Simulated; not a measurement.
# N2Nb2Cr2, a composed functional: a self-consistent calculation at fixed positions

Program: an electronic-structure code (development build), plane waves with its own PAW datasets. The cell matches entry 1528599 of the Crystallography Open Database, at 1.004 times its volume per atom.

## Input

Lengths are in Å, energies in eV and positions fractional. Keys for the starting density, mixing and convergence are left out.

```yaml
crystal:
  lattice:
    - [3.040771, 0.0, 0.0]
    - [0.0, 3.040771, 0.0]
    - [0.0, 0.0, 7.400177]
  atoms:
    - { symbol: "N", position: [0.0, 0.5, 0.35] }
    - { symbol: "N", position: [0.5, 0.0, 0.65] }
    - { symbol: Nb, position: [0.0, 0.5, 0.669], spin: 1.0 }
    - { symbol: Nb, position: [0.5, 0.0, 0.331], spin: -1.0 }
    - { symbol: Cr, position: [0.0, 0.5, 0.088], spin: 3.0 }
    - { symbol: Cr, position: [0.5, 0.0, 0.912], spin: -3.0 }
kpoints:
  mp_grid: { grid: [6, 6, 3], shift: [0, 0, 0] }
magnetization:
  spin_polarized: true
scf:
  occupations: { method: fermi_dirac }
hamiltonian:
  pseudopotentials: { kind: paw }
  xc:
    exchange: pbe
    correlation: pbe
    exx: { coeff: 0.323, omega: 0.222 }
basis:
  ecutwfc: 420
```

## Result

- Free energy: -16634.2027 eV per cell, -2772.3671 eV per atom (its zero depends on the PAW datasets)
- Energy extrapolated to zero smearing: -16634.1706 eV per cell
- Valence electrons: 64
- k-points at the start of the run: 20
- Spin: collinear
- Total spin moment of the cell: about 0.0 μB

Electrons near each atom are the smooth valence density's integral over a sphere (radii in Å: N 1.02, Nb 1.40, Cr 1.40). The spheres may overlap, only waves up to 11 Å⁻¹ are summed, and the values aren't ionic charges. The spin moments are the program's own, from other spheres that don't overlap.

| Atom | Electrons | Spin moment, μB |
|---|---|---|
| N 1 | 5.19 | 0.02 |
| N 2 | 5.19 | -0.02 |
| Nb 3 | 11.68 | 0.40 |
| Nb 4 | 11.68 | -0.40 |
| Cr 5 | 13.89 | 2.14 |
| Cr 6 | 13.89 | -2.14 |

Long-wave Fourier components of the smooth valence density, as its integral over the cell times exp(-iG·r), in electrons:

| h k l | d, Å | Re | Im |
|---|---|---|---|
| 0 0 1 | 7.400 | 5.46 | 0.00 |
| 0 0 2 | 3.700 | -1.58 | 0.00 |
| 0 1 1 | 2.813 | 0.00 | 3.67 |
| 0 1 -1 | 2.813 | 0.00 | -3.67 |
| 1 0 1 | 2.813 | 0.00 | -3.67 |
| 1 0 -1 | 2.813 | 0.00 | 3.67 |
| 0 0 3 | 2.467 | 14.3 | 0.00 |
| 0 1 2 | 2.349 | 0.00 | 16.9 |
| 0 1 -2 | 2.349 | 0.00 | -16.9 |
| 1 0 2 | 2.349 | 0.00 | -16.9 |
| 1 0 -2 | 2.349 | 0.00 | 16.9 |
| 1 1 0 | 2.150 | -27.3 | 0.00 |
| 1 -1 0 | 2.150 | -27.3 | 0.00 |
| 1 1 1 | 2.065 | -5.11 | 0.00 |

This state isn't known to be the ground state.
